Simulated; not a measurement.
# OsMgSr2O6, r2SCAN: a self-consistent calculation at fixed positions

Program: an electronic-structure code (development build), plane waves with its own PAW datasets. The cell is a known structure type with other elements put in, at an estimated volume. It was generated, and needn't be a real material.

## Input

Lengths are in Å, energies in eV and positions fractional. Keys for the starting density, mixing and convergence are left out.

```yaml
crystal:
  lattice:
    - [0.0, 4.02937821, 4.02937821]
    - [4.02937821, 0.0, 4.02937821]
    - [4.02937821, 4.02937821, 0.0]
  atoms:
    - { symbol: Os, position: [0.0, 0.0, 0.0], spin: 2.0 }
    - { symbol: Mg, position: [0.5, 0.5, 0.5] }
    - { symbol: Sr, position: [0.25, 0.25, 0.25] }
    - { symbol: Sr, position: [0.75, 0.75, 0.75] }
    - { symbol: O, position: [0.760586111, 0.239413889, 0.239413889] }
    - { symbol: O, position: [0.239413889, 0.760586111, 0.760586111] }
    - { symbol: O, position: [0.239413889, 0.760586111, 0.239413889] }
    - { symbol: O, position: [0.760586111, 0.239413889, 0.760586111] }
    - { symbol: O, position: [0.239413889, 0.239413889, 0.760586111] }
    - { symbol: O, position: [0.760586111, 0.760586111, 0.239413889] }
kpoints:
  mp_grid: { grid: [4, 4, 4], shift: [0.0, 0.0, 0.0] }
magnetization:
  spin_polarized: true
scf:
  occupations: { method: fermi_dirac, width: 0.0108 }
hamiltonian:
  pseudopotentials: { kind: paw }
  xc: r2scan
basis:
  ecutwfc: 500
```

## Result

- Free energy: -23854.6276 eV per cell, -2385.4628 eV per atom (its zero depends on the PAW datasets)
- Energy extrapolated to zero smearing: -23854.6267 eV per cell
- Valence electrons: 82
- k-points at the start of the run: 8
- Spin: collinear
- Total spin moment of the cell: about 2.0 μB

Electrons near each atom are the smooth valence density's integral over a sphere (radii in Å: Os 1.40, Mg 1.40, Sr 1.40, O 0.95). The spheres may overlap, only waves up to 11 Å⁻¹ are summed, and the values aren't ionic charges. The spin moments are the program's own, from other spheres that don't overlap.

| Atom | Electrons | Spin moment, μB |
|---|---|---|
| Os 1 | 15.71 | 0.92 |
| Mg 2 | 9.51 | 0.00 |
| Sr 3 | 7.97 | 0.01 |
| Sr 4 | 7.97 | 0.01 |
| O 5 | 5.74 | 0.07 |
| O 6 | 5.74 | 0.07 |
| O 7 | 5.74 | 0.07 |
| O 8 | 5.74 | 0.07 |
| O 9 | 5.74 | 0.07 |
| O 10 | 5.74 | 0.07 |

Long-wave Fourier components of the smooth valence density, as its integral over the cell times exp(-iG·r), in electrons:

| h k l | d, Å | Re | Im |
|---|---|---|---|
| 0 0 1 | 4.653 | 5.89 | 0.00 |
| 0 1 0 | 4.653 | 5.89 | 0.00 |
| 1 0 0 | 4.653 | 5.89 | 0.00 |
| 1 1 1 | 4.653 | 5.89 | 0.00 |
| 0 1 1 | 4.029 | 17.2 | 0.00 |
| 1 0 1 | 4.029 | 17.2 | 0.00 |
| 1 1 0 | 4.029 | 17.2 | 0.00 |
| 0 1 -1 | 2.849 | 15.3 | 0.00 |
| 1 0 -1 | 2.849 | 15.3 | 0.00 |
| 1 1 2 | 2.849 | 15.3 | 0.00 |
| 1 2 1 | 2.849 | 15.3 | 0.00 |
| 1 -1 0 | 2.849 | 15.3 | 0.00 |
| 2 1 1 | 2.849 | 15.3 | 0.00 |
| 0 0 2 | 2.326 | -15.4 | 0.00 |

This state isn't known to be the ground state.
